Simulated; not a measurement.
# Gd6Cl5C3, r2SCAN: a self-consistent calculation at fixed positions

Program: an electronic-structure code (development build), plane waves with its own PAW datasets. The cell matches entry 1530765 of the Crystallography Open Database, at 1.042 times its volume per atom.

## Input

Lengths are in Å, energies in eV and positions fractional. Keys for the starting density, mixing and convergence are left out.

```yaml
crystal:
  lattice:
    - [8.45903287, 1.87393328, 0.0]
    - [8.45903287, -1.87393328, 0.0]
    - [8.05049726, 0.0, -10.2083414]
  atoms:
    - { symbol: Gd, position: [0.68483, 0.68483, 0.45372] }
    - { symbol: Gd, position: [0.31517, 0.31517, 0.54628] }
    - { symbol: Cl, position: [0.6265, 0.6265, 0.1275] }
    - { symbol: Cl, position: [0.3735, 0.3735, 0.8725] }
    - { symbol: Cl, position: [0.255, 0.255, 0.2392] }
    - { symbol: Cl, position: [0.745, 0.745, 0.7608] }
    - { symbol: Gd, position: [0.04651, 0.04651, 0.33883] }
    - { symbol: Gd, position: [0.95349, 0.95349, 0.66117] }
    - { symbol: C, position: [0.124, 0.124, 0.629] }
    - { symbol: C, position: [0.876, 0.876, 0.371] }
    - { symbol: C, position: [0.5, 0.5, 0.5] }
    - { symbol: Cl, position: [0.0, 0.0, 0.0] }
    - { symbol: Gd, position: [0.4308, 0.4308, 0.21532] }
    - { symbol: Gd, position: [0.5692, 0.5692, 0.78468] }
kpoints:
  mp_grid: { grid: [5, 5, 2], shift: [0.0, 0.0, 0.5] }
magnetization:
  spin_polarized: false
scf:
  occupations: { method: fermi_dirac }
  lower_state_search: standard
hamiltonian:
  pseudopotentials: { kind: paw }
  xc: r2scan
basis:
  ecutwfc: 500
```

## Result

- Free energy: -62222.6471 eV per cell, -4444.4748 eV per atom (its zero depends on the PAW datasets)
- Energy extrapolated to zero smearing: -62222.2134 eV per cell
- Valence electrons: 155
- k-points at the start of the run: 15
- Spin: not polarised

Electrons near each atom are the smooth valence density's integral over a sphere (radii in Å: Gd 1.40, Cl 1.28, C 1.06). The spheres may overlap, only waves up to 11 Å⁻¹ are summed, and the values aren't ionic charges.

| Atom | Electrons |
|---|---|
| Gd 1 | 15.80 |
| Gd 2 | 15.80 |
| Cl 3 | 6.25 |
| Cl 4 | 6.25 |
| Cl 5 | 6.27 |
| Cl 6 | 6.27 |
| Gd 7 | 15.81 |
| Gd 8 | 15.81 |
| C 9 | 3.61 |
| C 10 | 3.61 |
| C 11 | 3.57 |
| Cl 12 | 6.27 |
| Gd 13 | 15.85 |
| Gd 14 | 15.85 |

Long-wave Fourier components of the smooth valence density, as its integral over the cell times exp(-iG·r), in electrons:

| h k l | d, Å | Re | Im |
|---|---|---|---|
| 0 0 1 | 10.208 | -35.6 | 0.00 |
| 1 1 1 | 8.452 | 12.4 | 0.00 |
| 1 1 0 | 6.642 | 22.4 | 0.00 |
| 1 1 2 | 6.386 | -7.33 | 0.00 |
| 0 0 2 | 5.104 | -17.0 | 0.00 |
| 1 1 -1 | 4.449 | 10.2 | 0.00 |
| 1 1 3 | 4.294 | -8.32 | 0.00 |
| 2 2 2 | 4.226 | 15.5 | 0.00 |
| 2 2 1 | 3.961 | 6.44 | 0.00 |
| 2 2 3 | 3.851 | 13.6 | 0.00 |
| 0 1 0 | 3.607 | -9.11 | 0.00 |
| 1 0 0 | 3.607 | -9.11 | 0.00 |
| 0 1 1 | 3.596 | -18.1 | 0.00 |
| 1 0 1 | 3.596 | -18.1 | 0.00 |

This state isn't known to be the ground state.
